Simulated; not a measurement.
# N2CaC, a composed functional: a self-consistent calculation at fixed positions

Program: an electronic-structure code (development build), plane waves with its own PAW datasets. The cell is a slab in vacuum. It was generated, and needn't be a real material.

## Input

Lengths are in Å, energies in eV and positions fractional. Keys for the starting density, mixing and convergence are left out.

```yaml
crystal:
  lattice:
    - [3.723943, 0.0, 0.0]
    - [-1.806495, 3.268635, 0.0]
    - [0.0, 0.0, 20.68708294]
  atoms:
    - { symbol: "N", position: [0.362615, 0.599768, 0.41088442] }
    - { symbol: "N", position: [0.349216, 0.597083, 0.52530836] }
    - { symbol: Ca, position: [0.694179, 0.236966, 0.58911558] }
    - { symbol: C, position: [0.33896, 0.605883, 0.46704528] }
kpoints:
  mp_grid: { grid: [6, 6, 1], shift: [0.5, 0.5, 0.0] }
magnetization:
  spin_polarized: false
scf:
  occupations: { method: methfessel_paxton, width: 0.0708 }
  lower_state_search: "off"
hamiltonian:
  pseudopotentials: { kind: paw }
  xc: { exchange: rpw86, correlation: lyp }
efield:
  axis: 3
  dipole_correction: true
  amplitude: 0.089
basis:
  ecutwfc: 420
```

## Result

- Free energy: -2868.8859 eV per cell, -717.2215 eV per atom (its zero depends on the PAW datasets)
- Energy extrapolated to zero smearing: -2868.8857 eV per cell
- Valence electrons: 24
- k-points at the start of the run: 18
- Spin: not polarised

Electrons near each atom are the smooth valence density's integral over a sphere (radii in Å: N 1.02, Ca 1.40, C 1.06). The spheres may overlap, only waves up to 11 Å⁻¹ are summed, and the values aren't ionic charges.

| Atom | Electrons |
|---|---|
| N 1 | 5.17 |
| N 2 | 5.34 |
| Ca 3 | 8.42 |
| C 4 | 5.54 |

Long-wave Fourier components of the smooth valence density, as its integral over the cell times exp(-iG·r), in electrons:

| h k l | d, Å | Re | Im |
|---|---|---|---|
| 0 0 1 | 20.687 | -21.2 | 2.42 |
| 0 0 2 | 10.344 | 14.2 | -3.86 |
| 0 0 3 | 6.896 | -5.53 | 3.98 |
| 0 0 4 | 5.172 | -1.83 | -3.13 |
| 0 0 5 | 4.137 | 6.10 | 1.79 |
| 0 0 6 | 3.448 | -6.81 | -0.45 |
| 0 1 0 | 3.269 | -7.32 | -0.25 |
| 1 0 0 | 3.259 | -7.79 | -2.14 |
| 0 1 1 | 3.229 | 11.0 | 1.41 |
| 0 1 -1 | 3.229 | 2.61 | -1.95 |
| 1 0 1 | 3.220 | 2.70 | 2.53 |
| 1 0 -1 | 3.220 | 11.3 | 2.41 |
| 1 -1 0 | 3.212 | -5.59 | 7.97 |
| 1 -1 1 | 3.174 | 7.30 | -10.6 |

This state isn't known to be the ground state.
